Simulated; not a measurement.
# Mn3Ir3Al3, PBE: a self-consistent calculation at fixed positions

Program: an electronic-structure code (development build), plane waves with its own PAW datasets. The cell is a known structure type with other elements put in, then strained and with its atoms displaced. It was generated, and needn't be a real material.

## Input

Lengths are in Å, energies in eV and positions fractional. Keys for the starting density, mixing and convergence are left out.

```yaml
crystal:
  lattice:
    - [6.215134, 0.00088, 0.011813]
    - [-3.106805, 5.519698, -0.018462]
    - [0.006552, -0.008041, 3.49322]
  atoms:
    - { symbol: Mn, position: [0.603003, 0.005041, 0.538824] }
    - { symbol: Mn, position: [0.403393, 0.430198, 0.480282] }
    - { symbol: Mn, position: [0.995237, 0.613417, 0.509419] }
    - { symbol: Ir, position: [0.246542, 0.968979, 0.971052] }
    - { symbol: Ir, position: [0.703112, 0.723434, 0.970704] }
    - { symbol: Ir, position: [0.017352, 0.27689, 0.942715] }
    - { symbol: Al, position: [0.007288, 0.994519, 0.50145] }
    - { symbol: Al, position: [0.343228, 0.660603, 0.958258] }
    - { symbol: Al, position: [0.696374, 0.353562, 0.020858] }
kpoints:
  mp_grid: { grid: [4, 3, 5], shift: [0.0, 0.5, 0.0] }
magnetization:
  spin_polarized: false
scf:
  occupations: { method: fermi_dirac }
  lower_state_search: "off"
hamiltonian:
  pseudopotentials: { kind: paw }
  xc: pbe
basis:
  ecutwfc: 420
```

## Result

- Free energy: -49112.2769 eV per cell, -5456.9197 eV per atom (its zero depends on the PAW datasets)
- Energy extrapolated to zero smearing: -49112.0352 eV per cell
- Valence electrons: 105
- k-points at the start of the run: 31
- Spin: not polarised

Electrons near each atom are the smooth valence density's integral over a sphere (radii in Å: Mn 1.40, Ir 1.40, Al 1.40). The spheres may overlap, only waves up to 11 Å⁻¹ are summed, and the values aren't ionic charges.

| Atom | Electrons |
|---|---|
| Mn 1 | 14.61 |
| Mn 2 | 14.72 |
| Mn 3 | 14.75 |
| Ir 4 | 16.31 |
| Ir 5 | 16.49 |
| Ir 6 | 16.35 |
| Al 7 | 3.38 |
| Al 8 | 3.86 |
| Al 9 | 2.96 |

Long-wave Fourier components of the smooth valence density, as its integral over the cell times exp(-iG·r), in electrons:

| h k l | d, Å | Re | Im |
|---|---|---|---|
| 0 1 0 | 5.520 | 0.18 | 5.61 |
| 1 0 0 | 5.417 | 2.38 | -1.25 |
| 1 -1 0 | 5.415 | 3.41 | 2.95 |
| 0 0 1 | 3.493 | 0.37 | 10.4 |
| 1 1 0 | 3.167 | -19.3 | -2.50 |
| 1 -2 0 | 3.166 | -30.5 | -3.39 |
| 2 -1 0 | 3.108 | -24.1 | -4.17 |
| 0 1 -1 | 2.958 | 11.9 | -3.75 |
| 0 1 1 | 2.946 | 12.4 | 4.31 |
| 1 -1 1 | 2.943 | 8.95 | -2.02 |
| 1 0 1 | 2.937 | 9.89 | 0.73 |
| 1 0 -1 | 2.934 | 13.1 | -4.41 |
| 1 -1 -1 | 2.928 | 14.8 | 2.98 |
| 0 2 0 | 2.760 | 8.89 | 0.74 |

This state isn't known to be the ground state.
